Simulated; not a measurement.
# Sr2Se2Br2, a composed functional: a self-consistent calculation at fixed positions

Program: an electronic-structure code (development build), plane waves with its own PAW datasets. The cell is a known structure type with other elements put in, at an estimated volume, with no exact symmetry. It was generated, and needn't be a real material.

## Input

Lengths are in Å, energies in eV and positions fractional. Keys for the starting density, mixing and convergence are left out.

```yaml
crystal:
  lattice:
    - [4.45199586, 0.0694622, 0.06347103]
    - [0.0694622, 4.4535135, -0.03576437]
    - [0.10703603, -0.06031168, 7.75636265]
  atoms:
    - { symbol: Sr, position: [0.242022, 0.274845, 0.172309] }
    - { symbol: Sr, position: [0.759794, 0.675821, 0.841355] }
    - { symbol: Se, position: [0.753182, 0.241915, 0.031001] }
    - { symbol: Se, position: [0.301166, 0.759296, 0.01219] }
    - { symbol: Br, position: [0.203858, 0.139524, 0.647318] }
    - { symbol: Br, position: [0.793022, 0.802223, 0.332593] }
kpoints:
  mp_grid: { grid: [4, 4, 3], shift: [0.0, 0.5, 0.5] }
magnetization:
  spin_polarized: false
scf:
  occupations: { method: fermi_dirac }
  lower_state_search: "off"
hamiltonian:
  pseudopotentials: { kind: paw }
  xc: { exchange: r2scan, correlation: pbesol }
total_charge: 2
basis:
  ecutwfc: 500
```

## Result

- Free energy: -23705.9853 eV per cell, -3950.9975 eV per atom (its zero depends on the PAW datasets)
- Energy extrapolated to zero smearing: -23705.8847 eV per cell
- Valence electrons: 64
- k-points at the start of the run: 24
- Spin: not polarised

Electrons near each atom are the smooth valence density's integral over a sphere (radii in Å: Sr 1.40, Se 1.40, Br 1.40). The spheres may overlap, only waves up to 11 Å⁻¹ are summed, and the values aren't ionic charges.

| Atom | Electrons |
|---|---|
| Sr 1 | 8.42 |
| Sr 2 | 8.28 |
| Se 3 | 15.18 |
| Se 4 | 15.15 |
| Br 5 | 5.78 |
| Br 6 | 5.79 |

Long-wave Fourier components of the smooth valence density, as its integral over the cell times exp(-iG·r), in electrons:

| h k l | d, Å | Re | Im |
|---|---|---|---|
| 0 0 1 | 7.753 | 31.4 | -4.81 |
| 0 1 0 | 4.451 | 1.89 | 0.13 |
| 1 0 0 | 4.449 | -0.58 | 0.60 |
| 1 0 1 | 3.907 | -6.81 | 1.57 |
| 0 1 -1 | 3.888 | 2.45 | 0.92 |
| 0 0 2 | 3.877 | 14.9 | -6.63 |
| 0 1 1 | 3.833 | -8.06 | -0.37 |
| 1 0 -1 | 3.812 | -2.32 | 0.94 |
| 1 1 0 | 3.198 | 8.05 | -6.12 |
| 1 -1 0 | 3.098 | -7.36 | 1.25 |
| 1 1 1 | 2.965 | 22.9 | -5.47 |
| 1 0 2 | 2.965 | -14.4 | 0.32 |
| 0 1 -2 | 2.948 | 15.5 | 3.28 |
| 1 1 -1 | 2.947 | 13.3 | -2.24 |

This state isn't known to be the ground state.
